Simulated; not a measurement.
# Y4Na4O8, a composed functional: a self-consistent calculation at fixed positions

Program: an electronic-structure code (development build), plane waves with its own PAW datasets. The cell is strained, with displaced atoms. It was generated, and needn't be a real material.

## Input

Lengths are in Å, energies in eV and positions fractional. Keys for the starting density, mixing and convergence are left out.

```yaml
crystal:
  lattice:
    - [-0.045235, 6.67772, 3.416687]
    - [4.923054, -0.010878, 3.474774]
    - [4.976517, -0.017173, -3.346844]
  atoms:
    - { symbol: "Y", position: [0.615744, 0.676158, 0.092772] }
    - { symbol: "Y", position: [0.399465, 0.290434, 0.947811] }
    - { symbol: Na, position: [0.09565, 0.469114, 0.30596] }
    - { symbol: Na, position: [0.864717, 0.576978, 0.679428] }
    - { symbol: "Y", position: [0.089539, 0.959501, 0.773078] }
    - { symbol: "Y", position: [0.904705, 0.047477, 0.197417] }
    - { symbol: O, position: [0.630739, 0.910255, 0.290653] }
    - { symbol: O, position: [0.609372, 0.464758, 0.811488] }
    - { symbol: O, position: [0.382972, 0.063009, 0.738952] }
    - { symbol: O, position: [0.379371, 0.601174, 0.110798] }
    - { symbol: Na, position: [0.642907, 0.174631, 0.580243] }
    - { symbol: Na, position: [0.395139, 0.817752, 0.434698] }
    - { symbol: O, position: [0.142645, 0.168349, 0.070026] }
    - { symbol: O, position: [0.138474, 0.711028, 0.592997] }
    - { symbol: O, position: [0.868221, 0.833029, 0.965121] }
    - { symbol: O, position: [0.886525, 0.297235, 0.42651] }
kpoints:
  mp_grid: { grid: [3, 4, 4], shift: [0.5, 0.0, 0.0] }
magnetization:
  spin_polarized: false
scf:
  occupations: { method: fermi_dirac }
  lower_state_search: "off"
hamiltonian:
  pseudopotentials: { kind: paw }
  xc: { exchange: r2scan, correlation: pbe }
basis:
  ecutwfc: 500
```

## Result

- Free energy: -25966.2291 eV per cell, -1622.8893 eV per atom (its zero depends on the PAW datasets)
- Energy extrapolated to zero smearing: -25966.2291 eV per cell
- Valence electrons: 128
- k-points at the start of the run: 26
- Spin: not polarised

Electrons near each atom are the smooth valence density's integral over a sphere (radii in Å: Y 1.40, Na 1.40, O 0.95). The spheres may overlap, only waves up to 11 Å⁻¹ are summed, and the values aren't ionic charges.

| Atom | Electrons |
|---|---|
| Y 1 | 9.28 |
| Y 2 | 8.98 |
| Na 3 | 8.44 |
| Na 4 | 8.40 |
| Y 5 | 9.05 |
| Y 6 | 8.93 |
| O 7 | 5.76 |
| O 8 | 5.68 |
| O 9 | 5.71 |
| O 10 | 5.79 |
| Na 11 | 8.39 |
| Na 12 | 8.49 |
| O 13 | 5.68 |
| O 14 | 5.73 |
| O 15 | 5.73 |
| O 16 | 5.77 |

Long-wave Fourier components of the smooth valence density, as the integral over the cell of the density times exp(-iG·r), in electrons:

| h k l | d, Å | Re | Im |
|---|---|---|---|
| 1 0 0 | 6.675 | 0.27 | 2.96 |
| 0 1 0 | 5.191 | 4.56 | 4.48 |
| 1 1 0 | 5.185 | 2.42 | -3.41 |
| 1 0 -1 | 5.176 | -7.86 | -1.06 |
| 0 0 1 | 5.159 | 3.59 | 0.17 |
| 0 1 1 | 4.950 | 2.50 | -0.29 |
| 1 -1 -1 | 3.987 | 0.81 | -1.62 |
| 1 1 1 | 3.965 | -4.90 | 5.93 |
| 1 -1 0 | 3.494 | 0.74 | 0.34 |
| 2 0 -1 | 3.493 | 3.14 | 6.30 |
| 2 1 0 | 3.488 | -0.86 | 1.89 |
| 1 0 1 | 3.477 | -4.47 | -5.01 |
| 1 1 -1 | 3.411 | 4.31 | -1.30 |
| 2 0 0 | 3.337 | 8.73 | 0.49 |

This state isn't known to be the ground state.
